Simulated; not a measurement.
# Bi, PBE: a self-consistent calculation at fixed positions

Program: an electronic-structure code (development build), plane waves with its own PAW datasets. The system is an isolated atom, molecule or cluster in a periodic box.

## Input

Lengths are in Å, energies in eV and positions fractional. Keys for the starting density, mixing and convergence are left out.

```yaml
crystal:
  lattice:
    - [7.465786, 0.0, 0.0]
    - [0.0, 7.465786, 0.0]
    - [0.0, 0.0, 7.465786]
  atoms:
    - { symbol: Bi, position: [0.5, 0.5, 0.5], spin: 3.0 }
kpoints:
  mp_grid: { grid: [1, 1, 1], shift: [0.0, 0.0, 0.0] }
magnetization:
  spin_polarized: true
scf:
  occupations: { method: fermi_dirac }
hamiltonian:
  pseudopotentials: { kind: paw }
  xc: pbe
basis:
  ecutwfc: 420
```

## Result

- Free energy: -12393.9429 eV per cell, -12393.9429 eV per atom (its zero depends on the PAW datasets)
- Energy extrapolated to zero smearing: -12393.9426 eV per cell
- Valence electrons: 15
- k-points at the start of the run: 1
- Spin: collinear
- Total spin moment of the cell: about 3.0 μB

Electrons near each atom are the smooth valence density's integral over a sphere (radii in Å: Bi 1.40). The spheres may overlap, only waves up to 11 Å⁻¹ are summed, and the values aren't ionic charges. The spin moments are the program's own, from other spheres that don't overlap.

| Atom | Electrons | Spin moment, μB |
|---|---|---|
| Bi 1 | 12.67 | 2.97 |

Long-wave Fourier components of the smooth valence density, as its integral over the cell times exp(-iG·r), in electrons:

| h k l | d, Å | Re | Im |
|---|---|---|---|
| 0 0 1 | 7.466 | -13.2 | 0.00 |
| 0 1 0 | 7.466 | -13.2 | 0.00 |
| 1 0 0 | 7.466 | -13.2 | 0.00 |
| 0 1 1 | 5.279 | 11.8 | 0.00 |
| 0 1 -1 | 5.279 | 11.8 | 0.00 |
| 1 0 1 | 5.279 | 11.8 | 0.00 |
| 1 0 -1 | 5.279 | 11.8 | 0.00 |
| 1 1 0 | 5.279 | 11.8 | 0.00 |
| 1 -1 0 | 5.279 | 11.8 | 0.00 |
| 1 1 1 | 4.310 | -10.6 | 0.00 |
| 1 1 -1 | 4.310 | -10.6 | 0.00 |
| 1 -1 1 | 4.310 | -10.6 | 0.00 |
| 1 -1 -1 | 4.310 | -10.6 | 0.00 |
| 0 0 2 | 3.733 | 9.61 | 0.00 |

This state isn't known to be the ground state.
